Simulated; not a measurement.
# La4Br2Fe4, r2SCAN: a self-consistent calculation at fixed positions

Program: an electronic-structure code (development build), plane waves with its own PAW datasets. The cell is a known structure type with other elements put in, then strained and with its atoms displaced. It was generated, and needn't be a real material.

## Input

Lengths are in Å, energies in eV and positions fractional. Keys for the starting density, mixing and convergence are left out.

```yaml
crystal:
  lattice:
    - [3.85319, 0.044237, 0.043955]
    - [-1.888285, 3.336423, -0.026423]
    - [0.192752, -0.02251, 17.079812]
  atoms:
    - { symbol: La, position: [0.017705, 0.005735, 0.395488] }
    - { symbol: La, position: [0.989632, 0.008399, 0.885584] }
    - { symbol: La, position: [0.029646, 0.992395, 0.10905] }
    - { symbol: La, position: [0.011707, 0.032648, 0.605881] }
    - { symbol: Br, position: [0.638147, 0.329142, 0.254278] }
    - { symbol: Br, position: [0.3448, 0.67801, 0.752629] }
    - { symbol: Fe, position: [0.678886, 0.324438, 0.50403] }
    - { symbol: Fe, position: [0.323217, 0.649982, 0.003581] }
    - { symbol: Fe, position: [0.692311, 0.367351, 0.99528] }
    - { symbol: Fe, position: [0.320151, 0.655737, 0.498534] }
kpoints:
  mp_grid: { grid: [5, 5, 1], shift: [0.5, 0.0, 0.5] }
magnetization:
  spin_polarized: false
scf:
  occupations: { method: gaussian, width: 0.0794 }
  lower_state_search: "off"
hamiltonian:
  pseudopotentials: { kind: paw }
  xc: r2scan
basis:
  ecutwfc: 500
```

## Result

- Free energy: -48591.4429 eV per cell, -4859.1443 eV per atom (its zero depends on the PAW datasets)
- Energy extrapolated to zero smearing: -48591.4234 eV per cell
- Valence electrons: 122
- k-points at the start of the run: 13
- Spin: not polarised

Electrons near each atom are the smooth valence density's integral over a sphere (radii in Å: La 1.40, Br 1.40, Fe 1.40). The spheres may overlap, only waves up to 11 Å⁻¹ are summed, and the values aren't ionic charges.

| Atom | Electrons |
|---|---|
| La 1 | 8.39 |
| La 2 | 8.34 |
| La 3 | 8.36 |
| La 4 | 8.41 |
| Br 5 | 6.17 |
| Br 6 | 6.19 |
| Fe 7 | 16.41 |
| Fe 8 | 16.35 |
| Fe 9 | 16.34 |
| Fe 10 | 16.41 |

Long-wave Fourier components of the smooth valence density, as its integral over the cell times exp(-iG·r), in electrons:

| h k l | d, Å | Re | Im |
|---|---|---|---|
| 0 0 1 | 17.076 | -0.63 | 0.71 |
| 0 0 2 | 8.538 | 56.7 | 0.34 |
| 0 0 3 | 5.692 | -1.64 | 0.54 |
| 0 0 4 | 4.269 | 39.6 | -1.93 |
| 0 0 5 | 3.415 | 0.19 | 0.42 |
| 1 0 0 | 3.375 | -5.33 | -1.26 |
| 0 1 0 | 3.358 | -11.9 | -1.04 |
| 1 0 1 | 3.322 | 4.06 | 1.05 |
| 1 -1 0 | 3.309 | -9.12 | 0.24 |
| 1 0 -1 | 3.299 | -3.09 | 0.21 |
| 0 1 -1 | 3.297 | 1.15 | 2.54 |
| 0 1 1 | 3.293 | -7.58 | 2.68 |
| 1 -1 1 | 3.261 | -4.53 | -1.79 |
| 1 -1 -1 | 3.236 | 8.74 | -0.92 |

This state isn't known to be the ground state.
